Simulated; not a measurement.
# CoPd2O6, r2SCAN: a self-consistent calculation at fixed positions

Program: an electronic-structure code (development build), plane waves with its own PAW datasets. The cell is a known structure type with other elements put in, at an estimated volume. It was generated, and needn't be a real material.

## Input

Lengths are in Å, energies in eV and positions fractional. Keys for the starting density, mixing and convergence are left out.

```yaml
crystal:
  lattice:
    - [0.0, 3.542703, 0.0]
    - [4.673783, -1.771352, 0.0]
    - [2.457897, 0.0, -6.223797]
  atoms:
    - { symbol: Co, position: [0.0, 0.0, 0.0] }
    - { symbol: Pd, position: [0.8148, 0.6126, 0.6554] }
    - { symbol: Pd, position: [0.2022, 0.3874, 0.3446] }
    - { symbol: O, position: [0.673, 0.308, 0.89] }
    - { symbol: O, position: [0.365, 0.692, 0.11] }
    - { symbol: O, position: [0.978, 0.93, 0.723] }
    - { symbol: O, position: [0.048, 0.07, 0.277] }
    - { symbol: O, position: [0.708, 0.384, 0.436] }
    - { symbol: O, position: [0.324, 0.616, 0.564] }
kpoints:
  mp_grid: { grid: [6, 4, 3], shift: [0.5, 0.5, 0.0] }
magnetization:
  spin_polarized: false
scf:
  occupations: { method: fermi_dirac, width: 0.0293 }
  lower_state_search: "off"
hamiltonian:
  pseudopotentials: { kind: paw }
  xc: r2scan
basis:
  ecutwfc: 500
```

## Result

- Free energy: -22496.9419 eV per cell, -2499.6602 eV per atom (its zero depends on the PAW datasets)
- Energy extrapolated to zero smearing: -22496.9352 eV per cell
- Valence electrons: 89
- k-points at the start of the run: 36
- Spin: not polarised

Electrons near each atom are the smooth valence density's integral over a sphere (radii in Å: Co 1.39, Pd 1.40, O 0.95). The spheres may overlap, only waves up to 11 Å⁻¹ are summed, and the values aren't ionic charges.

| Atom | Electrons |
|---|---|
| Co 1 | 16.30 |
| Pd 2 | 19.05 |
| Pd 3 | 19.05 |
| O 4 | 5.74 |
| O 5 | 5.74 |
| O 6 | 5.75 |
| O 7 | 5.75 |
| O 8 | 5.79 |
| O 9 | 5.79 |

Long-wave Fourier components of the smooth valence density, as its integral over the cell times exp(-iG·r), in electrons:

| h k l | d, Å | Re | Im |
|---|---|---|---|
| 0 0 1 | 6.224 | -5.78 | 0.00 |
| 0 1 1 | 4.403 | 12.9 | 0.00 |
| 0 1 0 | 4.347 | -9.06 | 0.00 |
| 1 0 0 | 3.281 | 21.7 | -0.21 |
| 1 -1 0 | 3.281 | 21.7 | -0.21 |
| 0 1 2 | 3.133 | 34.1 | 0.00 |
| 0 0 2 | 3.112 | 3.36 | 0.00 |
| 1 0 1 | 3.084 | -15.6 | 1.88 |
| 1 -1 -1 | 3.084 | -15.6 | 1.88 |
| 0 1 -1 | 3.073 | 37.9 | 0.00 |
| 1 0 -1 | 2.749 | 25.1 | -0.73 |
| 1 -1 1 | 2.749 | 25.1 | -0.73 |
| 1 0 2 | 2.432 | 4.89 | 1.29 |
| 1 -1 -2 | 2.432 | 4.88 | 1.29 |

This state isn't known to be the ground state.
